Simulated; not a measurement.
# La2Al2O6, r2SCAN: a self-consistent calculation at fixed positions

Program: an electronic-structure code (development build), plane waves with its own PAW datasets. The cell is strained, with displaced atoms. It was generated, and needn't be a real material.

## Input

Lengths are in Å, energies in eV and positions fractional. Keys for the starting density, mixing and convergence are left out.

```yaml
crystal:
  lattice:
    - [2.576838, 1.508306, 4.298975]
    - [-2.672877, 1.547767, 4.343982]
    - [-0.013845, -3.026676, 4.311051]
  atoms:
    - { symbol: La, position: [0.177601, 0.245192, 0.286216] }
    - { symbol: La, position: [0.72938, 0.779719, 0.790846] }
    - { symbol: Al, position: [0.034731, 0.932502, 0.032911] }
    - { symbol: Al, position: [0.466007, 0.51189, 0.521278] }
    - { symbol: O, position: [0.755354, 0.761059, 0.242441] }
    - { symbol: O, position: [0.240438, 0.820037, 0.724078] }
    - { symbol: O, position: [0.724837, 0.272547, 0.775251] }
    - { symbol: O, position: [0.202221, 0.280042, 0.781233] }
    - { symbol: O, position: [0.69099, 0.21533, 0.215791] }
    - { symbol: O, position: [0.255642, 0.803875, 0.223704] }
kpoints:
  mp_grid: { grid: [4, 4, 4], shift: [0.5, 0.0, 0.0] }
magnetization:
  spin_polarized: false
scf:
  occupations: { method: fermi_dirac, width: 0.1064 }
  lower_state_search: "off"
hamiltonian:
  pseudopotentials: { kind: paw }
  xc: r2scan
basis:
  ecutwfc: 500
```

## Result

- Free energy: -17036.6327 eV per cell, -1703.6633 eV per atom (its zero depends on the PAW datasets)
- Energy extrapolated to zero smearing: -17036.6327 eV per cell
- Valence electrons: 64
- k-points at the start of the run: 32
- Spin: not polarised

Electrons near each atom are the smooth valence density's integral over a sphere (radii in Å: La 1.40, Al 1.40, O 0.95). The spheres may overlap, only waves up to 11 Å⁻¹ are summed, and the values aren't ionic charges.

| Atom | Electrons |
|---|---|
| La 1 | 8.38 |
| La 2 | 8.29 |
| Al 3 | 6.12 |
| Al 4 | 3.53 |
| O 5 | 5.92 |
| O 6 | 5.98 |
| O 7 | 5.81 |
| O 8 | 5.86 |
| O 9 | 5.78 |
| O 10 | 6.03 |

Long-wave Fourier components of the smooth valence density, as the integral over the cell of the density times exp(-iG·r), in electrons:

| h k l | d, Å | Re | Im |
|---|---|---|---|
| 0 1 0 | 4.339 | 5.14 | -0.23 |
| 1 1 1 | 4.317 | 0.89 | 1.71 |
| 0 0 1 | 4.291 | 3.47 | -0.15 |
| 1 0 0 | 4.250 | 1.10 | -0.02 |
| 1 1 0 | 3.733 | 0.11 | -2.80 |
| 0 1 1 | 3.728 | 1.62 | -1.66 |
| 1 0 1 | 3.708 | 0.25 | 2.96 |
| 1 2 1 | 2.665 | 0.28 | -3.20 |
| 0 1 -1 | 2.645 | -1.92 | 1.39 |
| 1 1 2 | 2.634 | -0.17 | -4.85 |
| 1 -1 0 | 2.624 | -1.68 | -0.92 |
| 2 1 1 | 2.617 | -4.84 | 5.04 |
| 1 0 -1 | 2.611 | -2.28 | 1.79 |
| 1 2 0 | 2.268 | 5.31 | -0.89 |

This state isn't known to be the ground state.
